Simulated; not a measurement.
# TmGaPd3, PBE: a self-consistent calculation at fixed positions

Program: an electronic-structure code (development build), plane waves with its own PAW datasets. The cell is a known structure type with other elements put in, at an estimated volume. It was generated, and needn't be a real material.

## Input

Lengths are in Å, energies in eV and positions fractional. Keys for the starting density, mixing and convergence are left out.

```yaml
crystal:
  lattice:
    - [4.32785899, 0.0, 0.0]
    - [0.0, 4.32785899, 0.0]
    - [0.0, 0.0, 4.32785899]
  atoms:
    - { symbol: Tm, position: [0.0, 0.0, 0.0], spin: 2.0 }
    - { symbol: Ga, position: [0.5, 0.5, 0.5] }
    - { symbol: Pd, position: [0.0, 0.5, 0.5], spin: -1.0 }
    - { symbol: Pd, position: [0.5, 0.0, 0.5], spin: 1.0 }
    - { symbol: Pd, position: [0.5, 0.5, 0.0], spin: -1.0 }
kpoints:
  mp_grid: { grid: [4, 4, 4], shift: [0.0, 0.0, 0.0] }
magnetization:
  spin_polarized: true
scf:
  occupations: { method: fermi_dirac, width: 0.0346 }
hamiltonian:
  pseudopotentials: { kind: paw }
  xc: pbe
basis:
  ecutwfc: 420
```

## Result

- Free energy: -37612.9972 eV per cell, -7522.5994 eV per atom (its zero depends on the PAW datasets)
- Energy extrapolated to zero smearing: -37612.9767 eV per cell
- Valence electrons: 90
- k-points at the start of the run: 36 (the crystal's symmetry wasn't imposed)
- Spin: collinear
- Total spin moment of the cell: about 1.6 μB

Electrons near each atom are the smooth valence density's integral over a sphere (radii in Å: Tm 1.40, Ga 1.40, Pd 1.40). The spheres may overlap, only waves up to 11 Å⁻¹ are summed, and the values aren't ionic charges. The spin moments are the program's own, from other spheres that don't overlap.

| Atom | Electrons | Spin moment, μB |
|---|---|---|
| Tm 1 | 20.87 | 1.44 |
| Ga 2 | 14.25 | 0.00 |
| Pd 3 | 17.76 | 0.01 |
| Pd 4 | 17.76 | 0.01 |
| Pd 5 | 17.76 | 0.01 |

Long-wave Fourier components of the smooth valence density, as its integral over the cell times exp(-iG·r), in electrons:

| h k l | d, Å | Re | Im |
|---|---|---|---|
| 0 0 1 | 4.328 | -6.52 | 0.00 |
| 0 1 0 | 4.328 | -6.52 | 0.00 |
| 1 0 0 | 4.328 | -6.52 | 0.00 |
| 0 1 1 | 3.060 | 13.2 | 0.00 |
| 0 1 -1 | 3.060 | 13.2 | 0.00 |
| 1 0 1 | 3.060 | 13.2 | 0.00 |
| 1 0 -1 | 3.060 | 13.2 | 0.00 |
| 1 1 0 | 3.060 | 13.2 | 0.00 |
| 1 -1 0 | 3.060 | 13.2 | 0.00 |
| 1 1 1 | 2.499 | 35.3 | 0.00 |
| 1 1 -1 | 2.499 | 35.3 | 0.00 |
| 1 -1 1 | 2.499 | 35.3 | 0.00 |
| 1 -1 -1 | 2.499 | 35.3 | 0.00 |
| 0 0 2 | 2.164 | 44.7 | 0.00 |

This state isn't known to be the ground state. An open f shell has many self-consistent states, and a run often ends in a higher one.
